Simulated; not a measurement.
# Cd2S4In2, a composed functional: a self-consistent calculation at fixed positions

Program: an electronic-structure code (development build), plane waves with its own PAW datasets. The cell is a known structure type with other elements put in, at an estimated volume. It was generated, and needn't be a real material.

## Input

Lengths are in Å, energies in eV and positions fractional. Keys for the starting density, mixing and convergence are left out.

```yaml
crystal:
  lattice:
    - [3.706123, 0.0, 0.0]
    - [-1.853062, 3.2096, 0.0]
    - [0.0, 0.0, 14.50349]
  atoms:
    - { symbol: Cd, position: [0.3333, 0.6667, 0.5] }
    - { symbol: S, position: [0.0, 0.0, 0.333] }
    - { symbol: S, position: [0.0, 0.0, 0.667] }
    - { symbol: S, position: [0.3333, 0.6667, 0.167] }
    - { symbol: S, position: [0.3334, 0.6667, 0.833] }
    - { symbol: Cd, position: [0.0, 0.0, 0.0] }
    - { symbol: In, position: [0.6667, 0.3333, 0.25] }
    - { symbol: In, position: [0.6666, 0.3333, 0.75] }
kpoints:
  mp_grid: { grid: [3, 3, 1], shift: [0, 0, 0] }
magnetization:
  spin_polarized: false
scf:
  occupations: { method: fermi_dirac, width: 0.0185 }
hamiltonian:
  pseudopotentials: { kind: paw }
  xc:
    exchange: pbe
    correlation: pbe
    exx: [{ coeff: 0.18, omega: 0.475 }, { coeff: 0.04 }]
basis:
  ecutwfc: 420
```

## Result

The hybrid ran on the mesh above. Its free energy and density were then corrected to a 6×6×2 mesh, by adding the change that a PBE run showed between the two meshes.

- Free energy: -31325.0753 eV per cell, -3915.6344 eV per atom (its zero depends on the PAW datasets)
- Valence electrons: 90
- k-points at the start of the run: 5
- Spin: not polarised

Electrons near each atom are the smooth valence density's integral over a sphere (radii in Å: Cd 1.40, S 1.32, In 1.40). The spheres may overlap, only waves up to 11 Å⁻¹ are summed, and the values aren't ionic charges.

| Atom | Electrons |
|---|---|
| Cd 1 | 18.48 |
| S 2 | 5.48 |
| S 3 | 5.47 |
| S 4 | 5.48 |
| S 5 | 5.48 |
| Cd 6 | 18.48 |
| In 7 | 11.80 |
| In 8 | 11.80 |

Long-wave Fourier components of the smooth valence density, as its integral over the cell times exp(-iG·r), in electrons:

| h k l | d, Å | Re | Im |
|---|---|---|---|
| 0 0 2 | 7.252 | 3.18 | 0.00 |
| 0 0 4 | 3.626 | 40.5 | 0.00 |
| 0 1 0 | 3.210 | 2.04 | 3.52 |
| 1 -1 0 | 3.210 | 2.02 | 3.51 |
| 1 0 0 | 3.210 | 2.03 | -3.52 |
| 0 1 1 | 3.134 | 16.5 | -9.50 |
| 0 1 -1 | 3.134 | 16.5 | -9.50 |
| 1 -1 1 | 3.134 | 16.5 | -9.50 |
| 1 -1 -1 | 3.134 | 16.5 | -9.50 |
| 1 0 1 | 3.134 | 16.5 | 9.49 |
| 1 0 -1 | 3.134 | 16.4 | 9.51 |
| 0 1 2 | 2.935 | 12.7 | 22.1 |
| 0 1 -2 | 2.935 | 12.7 | 22.1 |
| 1 -1 2 | 2.935 | 12.7 | 22.1 |

This state isn't known to be the ground state.
